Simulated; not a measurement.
# TiOs, PBE0: a self-consistent calculation at fixed positions

Program: an electronic-structure code (development build), plane waves with its own PAW datasets. The cell matches entry 1537945 of the Crystallography Open Database, at 0.967 times its volume per atom.

## Input

Lengths are in Å, energies in eV and positions fractional. Keys for the starting density, mixing and convergence are left out.

```yaml
crystal:
  lattice:
    - [3.045958, 0.0, 0.0]
    - [0.0, 3.045958, 0.0]
    - [0.0, 0.0, 3.045958]
  atoms:
    - { symbol: Ti, position: [0.5, 0.5, 0.5] }
    - { symbol: Os, position: [0.0, 0.0, 0.0] }
kpoints:
  mp_grid: { grid: [4, 4, 4], shift: [0, 0, 0] }
magnetization:
  spin_polarized: false
scf:
  occupations: { method: gaussian, width: 0.2034 }
hamiltonian:
  pseudopotentials: { kind: paw }
  xc: pbe0
basis:
  ecutwfc: 420
```

## Result

The hybrid ran on the mesh above. Its free energy and density were then corrected to a 6×6×6 mesh, by adding the change that a PBE run showed between the two meshes.

- Free energy: -13884.2802 eV per cell, -6942.1401 eV per atom (its zero depends on the PAW datasets)
- Valence electrons: 28
- k-points at the start of the run: 10
- Spin: not polarised

Electrons near each atom are the smooth valence density's integral over a sphere (radii in Å: Ti 1.40, Os 1.40). The spheres may overlap, only waves up to 11 Å⁻¹ are summed, and the values aren't ionic charges.

| Atom | Electrons |
|---|---|
| Ti 1 | 11.38 |
| Os 2 | 15.10 |

Long-wave Fourier components of the smooth valence density, as its integral over the cell times exp(-iG·r), in electrons:

| h k l | d, Å | Re | Im |
|---|---|---|---|
| 0 0 1 | 3.046 | 1.91 | 0.00 |
| 0 1 0 | 3.046 | 1.91 | 0.00 |
| 1 0 0 | 3.046 | 1.91 | 0.00 |
| 0 1 1 | 2.154 | 10.9 | 0.00 |
| 0 1 -1 | 2.154 | 10.9 | 0.00 |
| 1 0 1 | 2.154 | 10.9 | 0.00 |
| 1 0 -1 | 2.154 | 10.9 | 0.00 |
| 1 1 0 | 2.154 | 10.9 | 0.00 |
| 1 -1 0 | 2.154 | 10.9 | 0.00 |
| 1 1 1 | 1.759 | -0.10 | 0.00 |
| 1 1 -1 | 1.759 | -0.10 | 0.00 |
| 1 -1 1 | 1.759 | -0.10 | 0.00 |
| 1 -1 -1 | 1.759 | -0.10 | 0.00 |
| 0 0 2 | 1.523 | 5.63 | 0.00 |

This state isn't known to be the ground state.
